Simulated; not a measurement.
# Cd2Cr4S8, a composed functional: a self-consistent calculation at fixed positions

Program: an electronic-structure code (development build), plane waves with its own PAW datasets. The cell is a known structure type with other elements put in, at an estimated volume. It was generated, and needn't be a real material.

## Input

Lengths are in Å, energies in eV and positions fractional. Keys for the starting density, mixing and convergence are left out.

```yaml
crystal:
  lattice:
    - [0.0, 5.204278, 5.204278]
    - [5.204278, 0.0, 5.204278]
    - [5.204278, 5.204278, 0.0]
  atoms:
    - { symbol: Cd, position: [0.0, 0.0, 0.0] }
    - { symbol: Cd, position: [0.25, 0.25, 0.25] }
    - { symbol: Cr, position: [0.625, 0.625, 0.625] }
    - { symbol: Cr, position: [0.125, 0.625, 0.625] }
    - { symbol: Cr, position: [0.625, 0.625, 0.125] }
    - { symbol: Cr, position: [0.625, 0.125, 0.625] }
    - { symbol: S, position: [0.3842, 0.3842, 0.3842] }
    - { symbol: S, position: [0.4026, 0.8658, 0.8658] }
    - { symbol: S, position: [0.3842, 0.3842, 0.8474] }
    - { symbol: S, position: [0.8658, 0.4026, 0.8658] }
    - { symbol: S, position: [0.8474, 0.3842, 0.3842] }
    - { symbol: S, position: [0.8658, 0.8658, 0.8658] }
    - { symbol: S, position: [0.3842, 0.8474, 0.3842] }
    - { symbol: S, position: [0.8658, 0.8658, 0.4026] }
kpoints:
  mp_grid: { grid: [3, 3, 3], shift: [0.0, 0.0, 0.0] }
magnetization:
  spin_polarized: false
scf:
  occupations: { method: fermi_dirac, width: 0.04 }
  lower_state_search: "off"
hamiltonian:
  pseudopotentials: { kind: paw }
  xc: { exchange: r2scan, correlation: pbe }
basis:
  ecutwfc: 500
```

## Result

- Free energy: -37315.9600 eV per cell, -2665.4257 eV per atom (its zero depends on the PAW datasets)
- Energy extrapolated to zero smearing: -37315.9313 eV per cell
- Valence electrons: 144
- k-points at the start of the run: 4
- Spin: not polarised

Electrons near each atom are the smooth valence density's integral over a sphere (radii in Å: Cd 1.40, Cr 1.40, S 1.32). The spheres may overlap, only waves up to 11 Å⁻¹ are summed, and the values aren't ionic charges.

| Atom | Electrons |
|---|---|
| Cd 1 | 18.93 |
| Cd 2 | 18.93 |
| Cr 3 | 13.04 |
| Cr 4 | 13.04 |
| Cr 5 | 13.04 |
| Cr 6 | 13.04 |
| S 7 | 5.40 |
| S 8 | 5.40 |
| S 9 | 5.40 |
| S 10 | 5.40 |
| S 11 | 5.40 |
| S 12 | 5.40 |
| S 13 | 5.40 |
| S 14 | 5.40 |

Long-wave Fourier components of the smooth valence density, as its integral over the cell times exp(-iG·r), in electrons:

| h k l | d, Å | Re | Im |
|---|---|---|---|
| 0 0 1 | 6.009 | -2.13 | 2.13 |
| 0 1 0 | 6.009 | -2.13 | 2.13 |
| 1 0 0 | 6.009 | -2.13 | 2.13 |
| 1 1 1 | 6.009 | -2.13 | -2.13 |
| 0 1 -1 | 3.680 | 30.5 | 0.00 |
| 1 0 -1 | 3.680 | 30.5 | 0.00 |
| 1 1 2 | 3.680 | 30.5 | 0.00 |
| 1 2 1 | 3.680 | 30.5 | 0.00 |
| 1 -1 0 | 3.680 | 30.5 | 0.00 |
| 2 1 1 | 3.680 | 30.5 | 0.00 |
| 0 1 2 | 3.138 | 26.8 | 26.8 |
| 0 2 1 | 3.138 | 26.8 | 26.8 |
| 1 0 2 | 3.138 | 26.8 | 26.8 |
| 1 1 -1 | 3.138 | 26.8 | -26.8 |

This state isn't known to be the ground state.
